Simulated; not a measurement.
# Ru4Ge4Lu4, PBE with spin-orbit coupling: a self-consistent calculation at fixed positions

Program: an electronic-structure code (development build), plane waves with its own PAW datasets. The cell is strained, with displaced atoms. It was generated, and needn't be a real material.

## Input

Lengths are in Å, energies in eV and positions fractional. Keys for the starting density, mixing and convergence are left out.

```yaml
crystal:
  lattice:
    - [6.884603, 0.01101, -0.10463]
    - [0.006825, 4.274492, 0.024856]
    - [-0.111238, 0.042633, 7.343289]
  atoms:
    - { symbol: Ru, position: [0.156992, 0.259402, 0.563948] }
    - { symbol: Ru, position: [0.33741, 0.728347, 0.064664] }
    - { symbol: Ru, position: [0.658817, 0.245752, 0.942631] }
    - { symbol: Ru, position: [0.841892, 0.744484, 0.439791] }
    - { symbol: Ge, position: [0.791857, 0.245172, 0.614145] }
    - { symbol: Ge, position: [0.695604, 0.746649, 0.113155] }
    - { symbol: Ge, position: [0.294263, 0.24909, 0.882372] }
    - { symbol: Ge, position: [0.203522, 0.755646, 0.393501] }
    - { symbol: Lu, position: [0.493465, 0.250089, 0.306751] }
    - { symbol: Lu, position: [0.002965, 0.739685, 0.811846] }
    - { symbol: Lu, position: [0.003462, 0.251154, 0.186639] }
    - { symbol: Lu, position: [0.503096, 0.750335, 0.692858] }
kpoints:
  mp_grid: { grid: [3, 4, 3], shift: [0.5, 0.0, 0.0] }
magnetization:
  noncollinear: true
  spin_orbit: true
scf:
  occupations: { method: fermi_dirac }
hamiltonian:
  pseudopotentials: { kind: paw_fr }
  xc: pbe
basis:
  ecutwfc: 420
```

## Result

- Free energy: -99707.9331 eV per cell, -8308.9944 eV per atom (its zero depends on the PAW datasets)
- Energy extrapolated to zero smearing: -99707.8089 eV per cell
- Valence electrons: 220
- k-points at the start of the run: 19
- Spin: spinor wavefunctions, with every site's spin moment under 0.01 μB

Electrons near each atom are the smooth valence density's integral over a sphere (radii in Å: Ru 1.40, Ge 1.40, Lu 1.40). The spheres may overlap, only waves up to 11 Å⁻¹ are summed, and the values aren't ionic charges.

| Atom | Electrons |
|---|---|
| Ru 1 | 15.34 |
| Ru 2 | 15.33 |
| Ru 3 | 15.33 |
| Ru 4 | 15.30 |
| Ge 5 | 13.30 |
| Ge 6 | 13.36 |
| Ge 7 | 13.35 |
| Ge 8 | 13.34 |
| Lu 9 | 22.94 |
| Lu 10 | 22.95 |
| Lu 11 | 22.93 |
| Lu 12 | 22.93 |

Long-wave Fourier components of the smooth valence density, as its integral over the cell times exp(-iG·r), in electrons:

| h k l | d, Å | Re | Im |
|---|---|---|---|
| 0 0 1 | 7.340 | 1.06 | 0.52 |
| 1 0 0 | 6.882 | -0.29 | -1.70 |
| 1 0 -1 | 5.098 | -5.00 | -0.76 |
| 1 0 1 | 4.946 | -6.55 | 0.83 |
| 0 1 0 | 4.274 | -3.39 | -0.15 |
| 0 1 1 | 3.713 | -27.3 | -0.96 |
| 0 1 -1 | 3.675 | 24.5 | -0.57 |
| 0 0 2 | 3.670 | -16.8 | -1.58 |
| 1 1 0 | 3.637 | -1.92 | 1.34 |
| 1 -1 0 | 3.625 | -0.27 | 1.68 |
| 2 0 0 | 3.441 | 21.0 | -2.58 |
| 1 -1 -1 | 3.284 | -2.38 | 3.67 |
| 1 0 -2 | 3.280 | -12.3 | 0.57 |
| 1 1 -1 | 3.267 | 4.13 | 1.33 |

This state isn't known to be the ground state.
